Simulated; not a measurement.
# Cu3VSe4, r2SCAN with spin-orbit coupling: a self-consistent calculation at fixed positions

Program: an electronic-structure code (development build), plane waves with its own PAW datasets. The cell is strained, with displaced atoms. It was generated, and needn't be a real material.

## Input

Lengths are in Å, energies in eV and positions fractional. Keys for the starting density, mixing and convergence are left out.

```yaml
crystal:
  lattice:
    - [5.522708, -0.001132, -0.005602]
    - [-0.001132, 5.495079, -0.016282]
    - [-0.005602, -0.016282, 5.516948]
  atoms:
    - { symbol: Cu, position: [0.007342, 0.496236, 0.525051], spin: 1, spin_axis: [-0.00102, -0.00295, 1.0] }
    - { symbol: Cu, position: [0.496299, 0.00952, 0.51541], spin: 1, spin_axis: [-0.00102, -0.00295, 1.0] }
    - { symbol: Cu, position: [0.487253, 0.479608, 0.001611], spin: 1, spin_axis: [-0.00102, -0.00295, 1.0] }
    - { symbol: V, position: [0.492473, 0.505606, 0.497788], spin: 2, spin_axis: [-0.00102, -0.00295, 1.0] }
    - { symbol: Se, position: [0.246769, 0.262231, 0.252091] }
    - { symbol: Se, position: [0.258013, 0.74368, 0.764171] }
    - { symbol: Se, position: [0.743325, 0.732436, 0.259128] }
    - { symbol: Se, position: [0.748784, 0.262064, 0.767853] }
kpoints:
  mp_grid: { grid: [3, 4, 3], shift: [0.5, 0.0, 0.0] }
magnetization:
  noncollinear: true
  spin_orbit: true
scf:
  occupations: { method: fermi_dirac, width: 0.0232 }
hamiltonian:
  pseudopotentials: { kind: paw_fr }
  xc: r2scan
basis:
  ecutwfc: 500
```

## Result

- Free energy: -44708.5300 eV per cell, -5588.5663 eV per atom (its zero depends on the PAW datasets)
- Energy extrapolated to zero smearing: -44708.5300 eV per cell
- Valence electrons: 134
- k-points at the start of the run: 36
- Spin: spinor wavefunctions, with every site's spin moment under 0.01 μB

Electrons near each atom are the smooth valence density's integral over a sphere (radii in Å: Cu 1.40, V 1.40, Se 1.40). The spheres may overlap, only waves up to 11 Å⁻¹ are summed, and the values aren't ionic charges.

| Atom | Electrons |
|---|---|
| Cu 1 | 18.82 |
| Cu 2 | 18.69 |
| Cu 3 | 18.98 |
| V 4 | 12.53 |
| Se 5 | 15.28 |
| Se 6 | 15.25 |
| Se 7 | 15.22 |
| Se 8 | 15.23 |

Long-wave Fourier components of the smooth valence density, as its integral over the cell times exp(-iG·r), in electrons:

| h k l | d, Å | Re | Im |
|---|---|---|---|
| 1 0 0 | 5.523 | -29.5 | -3.10 |
| 0 0 1 | 5.517 | -26.3 | 3.96 |
| 0 1 0 | 5.495 | -32.5 | -3.29 |
| 1 0 -1 | 3.907 | -6.31 | -0.79 |
| 0 1 -1 | 3.905 | -6.38 | -2.14 |
| 1 0 1 | 3.899 | -6.08 | 0.84 |
| 1 -1 0 | 3.896 | -6.27 | 0.27 |
| 1 1 0 | 3.894 | -6.52 | 2.22 |
| 0 1 1 | 3.882 | -6.34 | -1.66 |
| 1 1 -1 | 3.190 | 38.9 | -38.7 |
| 1 -1 1 | 3.187 | 33.0 | -50.1 |
| 1 -1 -1 | 3.178 | 32.6 | 47.6 |
| 1 1 1 | 3.173 | 38.3 | 42.8 |
| 2 0 0 | 2.761 | 8.45 | 1.92 |

This state isn't known to be the ground state.
